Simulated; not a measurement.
# C2Se4, r2SCAN with spin-orbit coupling: a self-consistent calculation at fixed positions

Program: an electronic-structure code (development build), plane waves with its own PAW datasets. The cell is a known structure type with other elements put in, at an estimated volume. It was generated, and needn't be a real material.

## Input

Lengths are in Å, energies in eV and positions fractional. Keys for the starting density, mixing and convergence are left out.

```yaml
crystal:
  lattice:
    - [3.230349, 2.862754, 0.0]
    - [3.230349, -2.862754, 0.0]
    - [0.0, 0.0, -8.944034]
  atoms:
    - { symbol: C, position: [0.0, 0.0, 0.0] }
    - { symbol: C, position: [0.5, 0.5, 0.5] }
    - { symbol: Se, position: [0.21394, 0.78606, 0.87669] }
    - { symbol: Se, position: [0.28606, 0.71394, 0.37669] }
    - { symbol: Se, position: [0.78606, 0.21394, 0.12331] }
    - { symbol: Se, position: [0.71394, 0.28606, 0.62331] }
kpoints:
  mp_grid: { grid: [4, 4, 2], shift: [0.5, 0.5, 0.0] }
magnetization:
  noncollinear: true
  spin_orbit: true
scf:
  occupations: { method: fermi_dirac, width: 0.0259 }
hamiltonian:
  pseudopotentials: { kind: paw_fr }
  xc: r2scan
basis:
  ecutwfc: 500
```

## Result

- Free energy: -22398.4955 eV per cell, -3733.0826 eV per atom (its zero depends on the PAW datasets)
- Energy extrapolated to zero smearing: -22398.4955 eV per cell
- Valence electrons: 72
- k-points at the start of the run: 12
- Spin: spinor wavefunctions, with every site's spin moment under 0.01 μB

Electrons near each atom are the smooth valence density's integral over a sphere (radii in Å: C 1.06, Se 1.40). The spheres may overlap, only waves up to 11 Å⁻¹ are summed, and the values aren't ionic charges.

| Atom | Electrons |
|---|---|
| C 1 | 4.24 |
| C 2 | 4.24 |
| Se 3 | 15.43 |
| Se 4 | 15.43 |
| Se 5 | 15.43 |
| Se 6 | 15.43 |

Long-wave Fourier components of the smooth valence density, as its integral over the cell times exp(-iG·r), in electrons:

| h k l | d, Å | Re | Im |
|---|---|---|---|
| 0 0 2 | 4.472 | 7.38 | 0.00 |
| 0 1 1 | 3.864 | 13.6 | 0.00 |
| 0 1 -1 | 3.864 | 13.6 | 0.00 |
| 1 0 1 | 3.864 | 13.6 | 0.00 |
| 1 0 -1 | 3.864 | 13.6 | 0.00 |
| 1 1 0 | 3.230 | 50.0 | 0.00 |
| 0 1 2 | 3.094 | -43.1 | 0.00 |
| 0 1 -2 | 3.094 | 43.1 | 0.00 |
| 1 0 2 | 3.094 | 43.1 | 0.00 |
| 1 0 -2 | 3.094 | -43.1 | 0.00 |
| 1 -1 0 | 2.863 | -33.5 | 0.00 |
| 1 -1 1 | 2.727 | 12.7 | 0.00 |
| 1 -1 -1 | 2.727 | -12.7 | 0.00 |
| 1 1 2 | 2.619 | 4.78 | 0.00 |

This state isn't known to be the ground state.
